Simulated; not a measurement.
# Ge4Ni2Tm2, PBE: a self-consistent calculation at fixed positions

Program: an electronic-structure code (development build), plane waves with its own PAW datasets. The cell is a known structure type with other elements put in, at an estimated volume. It was generated, and needn't be a real material.

## Input

Lengths are in Å, energies in eV and positions fractional. Keys for the starting density, mixing and convergence are left out.

```yaml
crystal:
  lattice:
    - [4.122918, 0.0, 0.0]
    - [2.061459, -8.209292, 0.0]
    - [0.0, 0.0, -4.045826]
  atoms:
    - { symbol: Ge, position: [0.4508, 0.0984, 0.75] }
    - { symbol: Ge, position: [0.5492, 0.9016, 0.25] }
    - { symbol: Ge, position: [0.7482, 0.5036, 0.75] }
    - { symbol: Ge, position: [0.2518, 0.4964, 0.25] }
    - { symbol: Ni, position: [0.3167, 0.3666, 0.75] }
    - { symbol: Ni, position: [0.6833, 0.6334, 0.25] }
    - { symbol: Tm, position: [0.105, 0.79, 0.75] }
    - { symbol: Tm, position: [0.895, 0.21, 0.25] }
kpoints:
  mp_grid: { grid: [5, 3, 5], shift: [0.0, 0.0, 0.5] }
magnetization:
  spin_polarized: false
scf:
  occupations: { method: fermi_dirac }
  lower_state_search: "off"
hamiltonian:
  pseudopotentials: { kind: paw }
  xc: pbe
basis:
  ecutwfc: 420
```

## Result

- Free energy: -54686.8847 eV per cell, -6835.8606 eV per atom (its zero depends on the PAW datasets)
- Energy extrapolated to zero smearing: -54686.5082 eV per cell
- Valence electrons: 138
- k-points at the start of the run: 24
- Spin: not polarised

Electrons near each atom are the smooth valence density's integral over a sphere (radii in Å: Ge 1.40, Ni 1.38, Tm 1.40). The spheres may overlap, only waves up to 11 Å⁻¹ are summed, and the values aren't ionic charges.

| Atom | Electrons |
|---|---|
| Ge 1 | 13.17 |
| Ge 2 | 13.17 |
| Ge 3 | 13.28 |
| Ge 4 | 13.28 |
| Ni 5 | 18.23 |
| Ni 6 | 18.23 |
| Tm 7 | 20.92 |
| Tm 8 | 20.92 |

Long-wave Fourier components of the smooth valence density, as its integral over the cell times exp(-iG·r), in electrons:

| h k l | d, Å | Re | Im |
|---|---|---|---|
| 0 1 0 | 8.209 | -17.2 | 0.00 |
| 0 2 0 | 4.105 | -5.61 | 0.00 |
| 1 0 0 | 3.999 | -5.21 | 0.00 |
| 1 1 0 | 3.999 | -5.20 | 0.00 |
| 0 1 1 | 3.629 | 0.28 | 0.00 |
| 0 1 -1 | 3.629 | -0.28 | 0.00 |
| 1 2 0 | 3.293 | 2.44 | 0.00 |
| 1 -1 0 | 3.293 | 2.44 | 0.00 |
| 0 2 1 | 2.881 | -22.6 | 0.00 |
| 0 2 -1 | 2.881 | 22.6 | 0.00 |
| 1 0 1 | 2.844 | 29.9 | 0.00 |
| 1 0 -1 | 2.844 | -29.9 | 0.00 |
| 1 1 1 | 2.844 | -29.9 | 0.00 |
| 1 1 -1 | 2.844 | 29.9 | 0.00 |

This state isn't known to be the ground state.
